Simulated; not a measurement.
# Cl6Ru2, r2SCAN: a self-consistent calculation at fixed positions

Program: an electronic-structure code (development build), plane waves with its own PAW datasets. The cell matches entry 1539543 of the Crystallography Open Database, at 0.999 times its volume per atom.

## Input

Lengths are in Å, energies in eV and positions fractional. Keys for the starting density, mixing and convergence are left out.

```yaml
crystal:
  lattice:
    - [6.122578, 0.0, 0.0]
    - [-3.061289, 5.302313, 0.0]
    - [0.0, 0.0, 5.650765]
  atoms:
    - { symbol: Cl, position: [0.31, 0.0, 0.25] }
    - { symbol: Cl, position: [0.31, 0.31, 0.75] }
    - { symbol: Cl, position: [0.0, 0.31, 0.25] }
    - { symbol: Cl, position: [0.69, 0.0, 0.75] }
    - { symbol: Cl, position: [0.69, 0.69, 0.25] }
    - { symbol: Cl, position: [0.0, 0.69, 0.75] }
    - { symbol: Ru, position: [0.0, 0.0, 0.0] }
    - { symbol: Ru, position: [0.0, 0.0, 0.5] }
kpoints:
  mp_grid: { grid: [4, 4, 3], shift: [0.0, 0.0, 0.5] }
magnetization:
  spin_polarized: false
scf:
  occupations: { method: fermi_dirac, width: 0.0239 }
  lower_state_search: "off"
hamiltonian:
  pseudopotentials: { kind: paw }
  xc: r2scan
basis:
  ecutwfc: 500
```

## Result

- Free energy: -18288.6793 eV per cell, -2286.0849 eV per atom (its zero depends on the PAW datasets)
- Energy extrapolated to zero smearing: -18288.6716 eV per cell
- Valence electrons: 74
- k-points at the start of the run: 8
- Spin: not polarised

Electrons near each atom are the smooth valence density's integral over a sphere (radii in Å: Cl 1.28, Ru 1.40). The spheres may overlap, only waves up to 11 Å⁻¹ are summed, and the values aren't ionic charges.

| Atom | Electrons |
|---|---|
| Cl 1 | 6.26 |
| Cl 2 | 6.26 |
| Cl 3 | 6.26 |
| Cl 4 | 6.26 |
| Cl 5 | 6.26 |
| Cl 6 | 6.26 |
| Ru 7 | 15.24 |
| Ru 8 | 15.24 |

Long-wave Fourier components of the smooth valence density, as the integral over the cell of the density times exp(-iG·r), in electrons:

| h k l | d, Å | Re | Im |
|---|---|---|---|
| 0 1 0 | 5.302 | 29.4 | 0.00 |
| 1 0 0 | 5.302 | 29.4 | 0.00 |
| 1 -1 0 | 5.302 | 29.4 | 0.00 |
| 1 1 0 | 3.061 | 9.12 | 0.00 |
| 1 -2 0 | 3.061 | 9.12 | 0.00 |
| 2 -1 0 | 3.061 | 9.12 | 0.00 |
| 0 0 2 | 2.825 | -1.05 | 0.00 |
| 1 1 1 | 2.692 | -14.7 | 0.00 |
| 1 1 -1 | 2.692 | 14.7 | 0.00 |
| 1 -2 1 | 2.692 | -14.7 | 0.00 |
| 1 -2 -1 | 2.692 | 14.7 | 0.00 |
| 2 -1 1 | 2.692 | 14.7 | 0.00 |
| 2 -1 -1 | 2.692 | -14.7 | 0.00 |
| 0 2 0 | 2.651 | 13.9 | 0.00 |

This state isn't known to be the ground state.
